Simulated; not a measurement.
# Ag4P4Eu4, a composed functional: a self-consistent calculation at fixed positions

Program: an electronic-structure code (development build), plane waves with its own PAW datasets. The cell is strained, with displaced atoms. It was generated, and needn't be a real material.

## Input

Lengths are in Å, energies in eV and positions fractional. Keys for the starting density, mixing and convergence are left out.

```yaml
crystal:
  lattice:
    - [6.759089, 3.828893, 0.065051]
    - [-2.279576, 3.874872, -0.009183]
    - [2.3078, 3.871729, 8.10169]
  atoms:
    - { symbol: Ag, position: [0.309536, 0.653208, 0.751964] }
    - { symbol: Ag, position: [0.786155, 0.115077, 0.738942] }
    - { symbol: Ag, position: [0.197781, 0.849493, 0.257274] }
    - { symbol: Ag, position: [0.698409, 0.369996, 0.254946] }
    - { symbol: P, position: [0.052272, 0.369624, 0.250186] }
    - { symbol: P, position: [0.564391, 0.891306, 0.238472] }
    - { symbol: P, position: [0.460882, 0.119935, 0.749557] }
    - { symbol: P, position: [0.97536, 0.611546, 0.756531] }
    - { symbol: Eu, position: [0.007666, 0.00927, 0.015486] }
    - { symbol: Eu, position: [0.485439, 0.478515, 0.008211] }
    - { symbol: Eu, position: [0.26386, 0.243757, 0.482113] }
    - { symbol: Eu, position: [0.740377, 0.737591, 0.487672] }
kpoints:
  mp_grid: { grid: [3, 4, 3], shift: [0.0, 0.0, 0.0] }
magnetization:
  spin_polarized: false
scf:
  occupations: { method: gaussian, width: 0.2056 }
  lower_state_search: "off"
hamiltonian:
  pseudopotentials: { kind: paw }
  xc: { exchange: { rpw86: 0.84, b88: 0.16 }, correlation: pbe }
basis:
  ecutwfc: 420
```

## Result

- Free energy: -68873.3077 eV per cell, -5739.4423 eV per atom (its zero depends on the PAW datasets)
- Energy extrapolated to zero smearing: -68872.7387 eV per cell
- Valence electrons: 164
- k-points at the start of the run: 19
- Spin: not polarised

Electrons near each atom are the smooth valence density's integral over a sphere (radii in Å: Ag 1.40, P 1.39, Eu 1.40). The spheres may overlap, only waves up to 11 Å⁻¹ are summed, and the values aren't ionic charges.

| Atom | Electrons |
|---|---|
| Ag 1 | 18.22 |
| Ag 2 | 18.10 |
| Ag 3 | 18.20 |
| Ag 4 | 18.22 |
| P 5 | 4.52 |
| P 6 | 4.52 |
| P 7 | 4.56 |
| P 8 | 4.35 |
| Eu 9 | 14.70 |
| Eu 10 | 14.70 |
| Eu 11 | 14.69 |
| Eu 12 | 14.71 |

Long-wave Fourier components of the smooth valence density, as its integral over the cell times exp(-iG·r), in electrons:

| h k l | d, Å | Re | Im |
|---|---|---|---|
| 0 0 1 | 8.073 | -1.86 | -5.19 |
| 1 0 1 | 7.045 | 0.97 | -6.18 |
| 1 0 0 | 6.953 | -4.32 | -1.33 |
| 1 0 2 | 4.459 | 3.68 | -3.37 |
| 1 0 -1 | 4.389 | 2.06 | -0.09 |
| 0 1 0 | 4.335 | 1.02 | 0.84 |
| 0 1 1 | 4.326 | -2.41 | 1.76 |
| 0 0 2 | 4.036 | -24.2 | 1.37 |
| 1 -1 0 | 3.918 | 10.2 | -1.26 |
| 2 0 1 | 3.883 | 7.76 | 1.54 |
| 1 1 1 | 3.863 | 16.6 | 1.95 |
| 1 -1 1 | 3.542 | -38.6 | -2.77 |
| 2 0 2 | 3.523 | 38.2 | -3.43 |
| 1 -1 -1 | 3.509 | 40.3 | 5.72 |

This state isn't known to be the ground state.
